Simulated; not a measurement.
# Ga2Cd2Mg2, r2SCAN: a self-consistent calculation at fixed positions

Program: an electronic-structure code (development build), plane waves with its own PAW datasets. The cell is a known structure type with other elements put in, at an estimated volume. It was generated, and needn't be a real material.

## Input

Lengths are in Å, energies in eV and positions fractional. Keys for the starting density, mixing and convergence are left out.

```yaml
crystal:
  lattice:
    - [4.307216, 0.0, 0.0]
    - [0.0, 4.307216, 0.0]
    - [0.0, 0.0, 6.713937]
  atoms:
    - { symbol: Ga, position: [0.25, 0.25, 0.7292] }
    - { symbol: Ga, position: [0.75, 0.75, 0.2708] }
    - { symbol: Cd, position: [0.75, 0.25, 0.0] }
    - { symbol: Cd, position: [0.25, 0.75, 0.0] }
    - { symbol: Mg, position: [0.25, 0.25, 0.333] }
    - { symbol: Mg, position: [0.75, 0.75, 0.667] }
kpoints:
  mp_grid: { grid: [4, 4, 3], shift: [0.5, 0.5, 0.0] }
magnetization:
  spin_polarized: false
scf:
  occupations: { method: fermi_dirac }
  lower_state_search: "off"
hamiltonian:
  pseudopotentials: { kind: paw }
  xc: r2scan
basis:
  ecutwfc: 500
```

## Result

- Free energy: -27969.9965 eV per cell, -4661.6661 eV per atom (its zero depends on the PAW datasets)
- Energy extrapolated to zero smearing: -27969.9692 eV per cell
- Valence electrons: 86
- k-points at the start of the run: 6
- Spin: not polarised

Electrons near each atom are the smooth valence density's integral over a sphere (radii in Å: Ga 1.40, Cd 1.40, Mg 1.40). The spheres may overlap, only waves up to 11 Å⁻¹ are summed, and the values aren't ionic charges.

| Atom | Electrons |
|---|---|
| Ga 1 | 12.04 |
| Ga 2 | 12.04 |
| Cd 3 | 18.84 |
| Cd 4 | 18.84 |
| Mg 5 | 8.82 |
| Mg 6 | 8.82 |

Long-wave Fourier components of the smooth valence density, as its integral over the cell times exp(-iG·r), in electrons:

| h k l | d, Å | Re | Im |
|---|---|---|---|
| 0 0 1 | 6.714 | 24.3 | 0.00 |
| 0 1 1 | 3.625 | 6.64 | 0.00 |
| 0 1 -1 | 3.625 | -6.64 | 0.00 |
| 1 0 1 | 3.625 | 6.64 | 0.00 |
| 1 0 -1 | 3.625 | -6.64 | 0.00 |
| 0 0 2 | 3.357 | 2.85 | 0.00 |
| 1 1 0 | 3.046 | -5.29 | 0.00 |
| 1 -1 0 | 3.046 | 5.29 | 0.00 |
| 1 1 1 | 2.774 | 34.5 | 0.00 |
| 1 1 -1 | 2.774 | 34.5 | 0.00 |
| 1 -1 1 | 2.774 | -34.5 | 0.00 |
| 1 -1 -1 | 2.774 | -34.5 | 0.00 |
| 0 1 2 | 2.648 | 7.04 | 0.00 |
| 0 1 -2 | 2.648 | -7.04 | 0.00 |

This state isn't known to be the ground state.
